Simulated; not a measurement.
# Pd3Sc, PBE: a self-consistent calculation at fixed positions

Program: an electronic-structure code (development build), plane waves with its own PAW datasets. The cell matches entry 1523568 of the Crystallography Open Database, at 0.977 times its volume per atom.

## Input

Lengths are in Å, energies in eV and positions fractional. Keys for the starting density, mixing and convergence are left out.

```yaml
crystal:
  lattice:
    - [3.93891, 0.0, 0.0]
    - [0.0, 3.93891, 0.0]
    - [0.0, 0.0, 3.93891]
  atoms:
    - { symbol: Pd, position: [0.0, 0.5, 0.5] }
    - { symbol: Pd, position: [0.5, 0.0, 0.5] }
    - { symbol: Pd, position: [0.5, 0.5, 0.0] }
    - { symbol: Sc, position: [0.0, 0.0, 0.0] }
kpoints:
  mp_grid: { grid: [5, 5, 5], shift: [0.5, 0.5, 0.5] }
magnetization:
  spin_polarized: false
scf:
  occupations: { method: fermi_dirac }
  lower_state_search: "off"
hamiltonian:
  pseudopotentials: { kind: paw }
  xc: pbe
basis:
  ecutwfc: 420
```

## Result

- Free energy: -23057.6651 eV per cell, -5764.4163 eV per atom (its zero depends on the PAW datasets)
- Energy extrapolated to zero smearing: -23057.6171 eV per cell
- Valence electrons: 65
- k-points at the start of the run: 10
- Spin: not polarised

Electrons near each atom are the smooth valence density's integral over a sphere (radii in Å: Pd 1.40, Sc 1.40). The spheres may overlap, only waves up to 11 Å⁻¹ are summed, and the values aren't ionic charges.

| Atom | Electrons |
|---|---|
| Pd 1 | 17.46 |
| Pd 2 | 17.46 |
| Pd 3 | 17.46 |
| Sc 4 | 9.76 |

Long-wave Fourier components of the smooth valence density, as its integral over the cell times exp(-iG·r), in electrons:

| h k l | d, Å | Re | Im |
|---|---|---|---|
| 0 0 1 | 3.939 | -6.18 | 0.00 |
| 0 1 0 | 3.939 | -6.18 | 0.00 |
| 1 0 0 | 3.939 | -6.18 | 0.00 |
| 0 1 1 | 2.785 | -5.05 | 0.00 |
| 0 1 -1 | 2.785 | -5.05 | 0.00 |
| 1 0 1 | 2.785 | -5.05 | 0.00 |
| 1 0 -1 | 2.785 | -5.05 | 0.00 |
| 1 1 0 | 2.785 | -5.05 | 0.00 |
| 1 -1 0 | 2.785 | -5.05 | 0.00 |
| 1 1 1 | 2.274 | 31.2 | 0.00 |
| 1 1 -1 | 2.274 | 31.2 | 0.00 |
| 1 -1 1 | 2.274 | 31.2 | 0.00 |
| 1 -1 -1 | 2.274 | 31.2 | 0.00 |
| 0 0 2 | 1.970 | 25.6 | 0.00 |

This state isn't known to be the ground state.
